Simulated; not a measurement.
# Cu2Ni4S8, a composed functional: a self-consistent calculation at fixed positions

Program: an electronic-structure code (development build), plane waves with its own PAW datasets. The cell is a known structure type with other elements put in, then strained and with its atoms displaced. It was generated, and needn't be a real material.

## Input

Lengths are in Å, energies in eV and positions fractional. Keys for the starting density, mixing and convergence are left out.

```yaml
crystal:
  lattice:
    - [-0.025841, 4.806918, 4.879656]
    - [4.688474, 0.030703, 4.823112]
    - [4.819341, 4.881242, -0.100165]
  atoms:
    - { symbol: Cu, position: [0.991755, 0.01299, 0.003354] }
    - { symbol: Cu, position: [0.251213, 0.265319, 0.237499] }
    - { symbol: Ni, position: [0.619485, 0.626253, 0.620929] }
    - { symbol: Ni, position: [0.118179, 0.604523, 0.625402] }
    - { symbol: Ni, position: [0.618524, 0.630034, 0.139937] }
    - { symbol: Ni, position: [0.630045, 0.119318, 0.620083] }
    - { symbol: S, position: [0.388176, 0.390095, 0.377978] }
    - { symbol: S, position: [0.403835, 0.861008, 0.862803] }
    - { symbol: S, position: [0.371137, 0.392048, 0.87203] }
    - { symbol: S, position: [0.866294, 0.411209, 0.848248] }
    - { symbol: S, position: [0.859935, 0.38522, 0.394987] }
    - { symbol: S, position: [0.866552, 0.871966, 0.875922] }
    - { symbol: S, position: [0.379918, 0.842547, 0.360486] }
    - { symbol: S, position: [0.874185, 0.849069, 0.41469] }
kpoints:
  mp_grid: { grid: [3, 4, 3], shift: [0.0, 0.0, 0.0] }
magnetization:
  spin_polarized: false
scf:
  occupations: { method: gaussian, width: 0.0213 }
  lower_state_search: "off"
hamiltonian:
  pseudopotentials: { kind: paw }
  xc: { exchange: { rpw86: 0.74, pbe: 0.26 }, correlation: pbe }
basis:
  ecutwfc: 420
```

## Result

- Free energy: -44035.9430 eV per cell, -3145.4245 eV per atom (its zero depends on the PAW datasets)
- Energy extrapolated to zero smearing: -44035.9411 eV per cell
- Valence electrons: 158
- k-points at the start of the run: 19
- Spin: not polarised

Electrons near each atom are the smooth valence density's integral over a sphere (radii in Å: Cu 1.40, Ni 1.38, S 1.32). The spheres may overlap, only waves up to 11 Å⁻¹ are summed, and the values aren't ionic charges.

| Atom | Electrons |
|---|---|
| Cu 1 | 18.83 |
| Cu 2 | 19.02 |
| Ni 3 | 17.94 |
| Ni 4 | 17.98 |
| Ni 5 | 17.95 |
| Ni 6 | 17.70 |
| S 7 | 5.43 |
| S 8 | 5.35 |
| S 9 | 5.44 |
| S 10 | 5.45 |
| S 11 | 5.41 |
| S 12 | 5.35 |
| S 13 | 5.46 |
| S 14 | 5.41 |

Long-wave Fourier components of the smooth valence density, as its integral over the cell times exp(-iG·r), in electrons:

| h k l | d, Å | Re | Im |
|---|---|---|---|
| 0 0 1 | 5.697 | -7.96 | 5.81 |
| 1 0 0 | 5.580 | -7.49 | 8.29 |
| 1 1 1 | 5.542 | -5.91 | -8.81 |
| 0 1 0 | 5.493 | -11.2 | 6.89 |
| 1 1 0 | 4.899 | -2.32 | 1.04 |
| 1 0 1 | 4.828 | -1.23 | -0.68 |
| 0 1 1 | 4.764 | 3.90 | -1.38 |
| 1 0 -1 | 3.472 | 31.0 | -5.08 |
| 0 1 -1 | 3.453 | 30.9 | -3.14 |
| 1 1 2 | 3.428 | 30.5 | 7.29 |
| 2 1 1 | 3.424 | 31.1 | -3.71 |
| 1 2 1 | 3.362 | 29.9 | -3.58 |
| 1 -1 0 | 3.355 | 30.5 | 7.46 |
| 1 1 -1 | 2.983 | 32.5 | -29.8 |

This state isn't known to be the ground state.
